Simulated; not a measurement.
# YPd2Sn, r2SCAN: a self-consistent calculation at fixed positions

Program: an electronic-structure code (development build), plane waves with its own PAW datasets. The cell is strained, with displaced atoms. It was generated, and needn't be a real material.

## Input

Lengths are in Å, energies in eV and positions fractional. Keys for the starting density, mixing and convergence are left out.

```yaml
crystal:
  lattice:
    - [-0.014092, 3.440968, 3.287695]
    - [3.488191, -0.031954, 3.305557]
    - [3.444746, 3.415385, 0.011491]
  atoms:
    - { symbol: "Y", position: [0.507015, 0.465071, 0.497984] }
    - { symbol: Pd, position: [0.251708, 0.182918, 0.267043] }
    - { symbol: Pd, position: [0.757125, 0.770671, 0.727922] }
    - { symbol: Sn, position: [0.981563, 0.980345, 0.052781] }
kpoints:
  mp_grid: { grid: [5, 5, 5], shift: [0.5, 0.5, 0.5] }
magnetization:
  spin_polarized: false
scf:
  occupations: { method: fermi_dirac }
  lower_state_search: "off"
hamiltonian:
  pseudopotentials: { kind: paw }
  xc: r2scan
basis:
  ecutwfc: 500
```

## Result

- Free energy: -23873.1798 eV per cell, -5968.2949 eV per atom (its zero depends on the PAW datasets)
- Energy extrapolated to zero smearing: -23873.1507 eV per cell
- Valence electrons: 61
- k-points at the start of the run: 63
- Spin: not polarised

Electrons near each atom are the smooth valence density's integral over a sphere (radii in Å: Y 1.40, Pd 1.40, Sn 1.40). The spheres may overlap, only waves up to 11 Å⁻¹ are summed, and the values aren't ionic charges.

| Atom | Electrons |
|---|---|
| Y 1 | 8.92 |
| Pd 2 | 17.37 |
| Pd 3 | 17.38 |
| Sn 4 | 12.33 |

Long-wave Fourier components of the smooth valence density, as the integral over the cell of the density times exp(-iG·r), in electrons:

| h k l | d, Å | Re | Im |
|---|---|---|---|
| 0 1 0 | 3.961 | 10.8 | 0.84 |
| 1 0 0 | 3.933 | 3.56 | 1.43 |
| 1 1 1 | 3.914 | -1.45 | -2.80 |
| 0 0 1 | 3.896 | -0.81 | -3.35 |
| 0 1 1 | 3.473 | -10.4 | -4.63 |
| 1 0 1 | 3.444 | -10.7 | -1.85 |
| 1 1 0 | 3.291 | -9.61 | 0.28 |
| 1 -1 0 | 2.466 | 29.1 | -4.34 |
| 1 1 2 | 2.425 | 28.7 | 0.97 |
| 1 2 1 | 2.399 | 26.4 | 6.43 |
| 0 1 -1 | 2.381 | 26.6 | 5.81 |
| 1 0 -1 | 2.378 | 28.1 | 1.73 |
| 2 1 1 | 2.377 | 28.4 | 2.65 |
| 0 2 1 | 2.097 | -3.52 | -3.81 |

This state isn't known to be the ground state.
